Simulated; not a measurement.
# HO2Y, PBE: a self-consistent calculation at fixed positions

Program: an electronic-structure code (development build), plane waves with its own PAW datasets. The system is an isolated atom, molecule or cluster in a periodic box.

## Input

Lengths are in Å, energies in eV and positions fractional. Keys for the starting density, mixing and convergence are left out.

```yaml
crystal:
  lattice:
    - [11.208739, 0.0, 0.0]
    - [0.0, 12.704584, 0.0]
    - [0.0, 0.0, 12.156682]
  atoms:
    - { symbol: H, position: [0.476442739, 0.39160375, 0.550472417] }
    - { symbol: O, position: [0.556135391, 0.424080242, 0.539939655] }
    - { symbol: "Y", position: [0.544605205, 0.60839625, 0.590746677] }
    - { symbol: O, position: [0.443864609, 0.572828533, 0.409253323] }
kpoints:
  mp_grid: { grid: [1, 1, 1], shift: [0.0, 0.0, 0.0] }
magnetization:
  spin_polarized: false
scf:
  occupations: { method: gaussian, width: 0.1187 }
  lower_state_search: "off"
hamiltonian:
  pseudopotentials: { kind: paw }
  xc: pbe
basis:
  ecutwfc: 420
```

## Result

- Free energy: -4994.0553 eV per cell, -1248.5138 eV per atom (its zero depends on the PAW datasets)
- Energy extrapolated to zero smearing: -4994.0137 eV per cell
- Valence electrons: 24
- k-points at the start of the run: 1
- Spin: not polarised

Electrons near each atom are the smooth valence density's integral over a sphere (radii in Å: H 0.66, O 0.95, Y 1.40). The spheres may overlap, only waves up to 11 Å⁻¹ are summed, and the values aren't ionic charges.

| Atom | Electrons |
|---|---|
| H 1 | 0.99 |
| O 2 | 5.67 |
| Y 3 | 8.67 |
| O 4 | 5.27 |

Long-wave Fourier components of the smooth valence density, as its integral over the cell times exp(-iG·r), in electrons:

| h k l | d, Å | Re | Im |
|---|---|---|---|
| 0 1 0 | 12.705 | -19.5 | 5.44 |
| 0 0 1 | 12.157 | -20.4 | 3.48 |
| 1 0 0 | 11.209 | -21.9 | 2.50 |
| 0 1 1 | 8.783 | 16.0 | -6.31 |
| 0 1 -1 | 8.783 | 17.3 | -1.58 |
| 1 1 0 | 8.405 | 18.2 | -6.78 |
| 1 -1 0 | 8.405 | 17.4 | 3.09 |
| 1 0 1 | 8.241 | 15.5 | -5.42 |
| 1 0 -1 | 8.241 | 21.6 | 0.96 |
| 1 1 1 | 6.914 | -12.6 | 6.36 |
| 1 1 -1 | 6.914 | -18.8 | 4.19 |
| 1 -1 1 | 6.914 | -12.9 | 1.37 |
| 1 -1 -1 | 6.914 | -16.6 | -5.16 |
| 0 2 0 | 6.352 | 9.04 | -7.43 |

This state isn't known to be the ground state.
